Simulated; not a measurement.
# BaSnAg2S4, r2SCAN: a self-consistent calculation at fixed positions

Program: an electronic-structure code (development build), plane waves with its own PAW datasets. The cell is strained, with displaced atoms. It was generated, and needn't be a real material.

## Input

Lengths are in Å, energies in eV and positions fractional. Keys for the starting density, mixing and convergence are left out.

```yaml
crystal:
  lattice:
    - [-3.404617, 3.941197, 3.385829]
    - [3.448804, -3.913785, 3.399311]
    - [3.400468, 3.910142, -3.353365]
  atoms:
    - { symbol: Ba, position: [0.033438, 0.021904, 0.022137] }
    - { symbol: Sn, position: [0.511348, 0.999851, 0.522891] }
    - { symbol: Ag, position: [0.192719, 0.485372, 0.702686] }
    - { symbol: Ag, position: [0.794485, 0.514519, 0.30449] }
    - { symbol: S, position: [0.541048, 0.392001, 0.513375] }
    - { symbol: S, position: [0.881916, 0.027456, 0.489187] }
    - { symbol: S, position: [0.439402, 0.98466, 0.871837] }
    - { symbol: S, position: [0.142359, 0.612825, 0.125991] }
kpoints:
  mp_grid: { grid: [4, 4, 4], shift: [0.5, 0.5, 0.5] }
magnetization:
  spin_polarized: false
scf:
  occupations: { method: fermi_dirac }
  lower_state_search: "off"
hamiltonian:
  pseudopotentials: { kind: paw }
  xc: r2scan
basis:
  ecutwfc: 500
```

## Result

- Free energy: -30840.7728 eV per cell, -3855.0966 eV per atom (its zero depends on the PAW datasets)
- Energy extrapolated to zero smearing: -30840.7727 eV per cell
- Valence electrons: 86
- k-points at the start of the run: 32
- Spin: not polarised

Electrons near each atom are the smooth valence density's integral over a sphere (radii in Å: Ba 1.40, Sn 1.40, Ag 1.40, S 1.32). The spheres may overlap, only waves up to 11 Å⁻¹ are summed, and the values aren't ionic charges.

| Atom | Electrons |
|---|---|
| Ba 1 | 7.38 |
| Sn 2 | 12.52 |
| Ag 3 | 18.21 |
| Ag 4 | 18.12 |
| S 5 | 5.51 |
| S 6 | 5.58 |
| S 7 | 5.49 |
| S 8 | 5.45 |

Long-wave Fourier components of the smooth valence density, as the integral over the cell of the density times exp(-iG·r), in electrons:

| h k l | d, Å | Re | Im |
|---|---|---|---|
| 1 -1 0 | 5.164 | -15.4 | -0.50 |
| 0 0 1 | 5.158 | -17.6 | 1.01 |
| 1 0 0 | 5.154 | 3.11 | -1.19 |
| 0 1 -1 | 5.113 | 0.71 | -0.52 |
| 0 1 0 | 4.852 | -12.9 | -1.10 |
| 1 0 -1 | 4.788 | -13.7 | -3.82 |
| 1 -1 1 | 3.926 | -18.5 | -3.68 |
| 1 -1 -1 | 3.424 | 30.8 | 2.39 |
| 1 1 -1 | 3.392 | 29.3 | 1.75 |
| 1 0 1 | 3.059 | 31.2 | -10.8 |
| 2 -1 0 | 3.046 | 32.8 | 8.97 |
| 1 -2 1 | 3.044 | 34.1 | -9.89 |
| 0 1 -2 | 3.026 | 32.1 | -3.87 |
| 0 1 1 | 2.865 | 6.04 | 6.12 |

This state isn't known to be the ground state.
